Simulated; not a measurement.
# NSnCa3, PBE: a self-consistent calculation at fixed positions

Program: an electronic-structure code (development build), plane waves with its own PAW datasets. The cell is a known structure type with other elements put in, at an estimated volume. It was generated, and needn't be a real material.

## Input

Lengths are in Å, energies in eV and positions fractional. Keys for the starting density, mixing and convergence are left out.

```yaml
crystal:
  lattice:
    - [4.931884, 0.0, 0.0]
    - [0.0, 4.931884, 0.0]
    - [0.0, 0.0, 4.931884]
  atoms:
    - { symbol: "N", position: [0.5, 0.5, 0.5] }
    - { symbol: Sn, position: [0.0, 0.0, 0.0] }
    - { symbol: Ca, position: [0.0, 0.5, 0.5] }
    - { symbol: Ca, position: [0.5, 0.0, 0.5] }
    - { symbol: Ca, position: [0.5, 0.5, 0.0] }
kpoints:
  mp_grid: { grid: [4, 4, 4], shift: [0.0, 0.0, 0.0] }
magnetization:
  spin_polarized: false
scf:
  occupations: { method: fermi_dirac }
  lower_state_search: "off"
hamiltonian:
  pseudopotentials: { kind: paw }
  xc: pbe
basis:
  ecutwfc: 420
```

## Result

- Free energy: -11862.9246 eV per cell, -2372.5849 eV per atom (its zero depends on the PAW datasets)
- Energy extrapolated to zero smearing: -11862.8819 eV per cell
- Valence electrons: 49
- k-points at the start of the run: 10
- Spin: not polarised

Electrons near each atom are the smooth valence density's integral over a sphere (radii in Å: N 1.02, Sn 1.40, Ca 1.40). The spheres may overlap, only waves up to 11 Å⁻¹ are summed, and the values aren't ionic charges.

| Atom | Electrons |
|---|---|
| N 1 | 4.71 |
| Sn 2 | 12.26 |
| Ca 3 | 8.51 |
| Ca 4 | 8.51 |
| Ca 5 | 8.51 |

Long-wave Fourier components of the smooth valence density, as its integral over the cell times exp(-iG·r), in electrons:

| h k l | d, Å | Re | Im |
|---|---|---|---|
| 0 0 1 | 4.932 | -1.05 | 0.00 |
| 0 1 0 | 4.932 | -1.05 | 0.00 |
| 1 0 0 | 4.932 | -1.05 | 0.00 |
| 0 1 1 | 3.487 | 6.93 | 0.00 |
| 0 1 -1 | 3.487 | 6.93 | 0.00 |
| 1 0 1 | 3.487 | 6.93 | 0.00 |
| 1 0 -1 | 3.487 | 6.93 | 0.00 |
| 1 1 0 | 3.487 | 6.93 | 0.00 |
| 1 -1 0 | 3.487 | 6.93 | 0.00 |
| 1 1 1 | 2.847 | 20.5 | 0.00 |
| 1 1 -1 | 2.847 | 20.5 | 0.00 |
| 1 -1 1 | 2.847 | 20.5 | 0.00 |
| 1 -1 -1 | 2.847 | 20.5 | 0.00 |
| 0 0 2 | 2.466 | 23.6 | 0.00 |

This state isn't known to be the ground state.
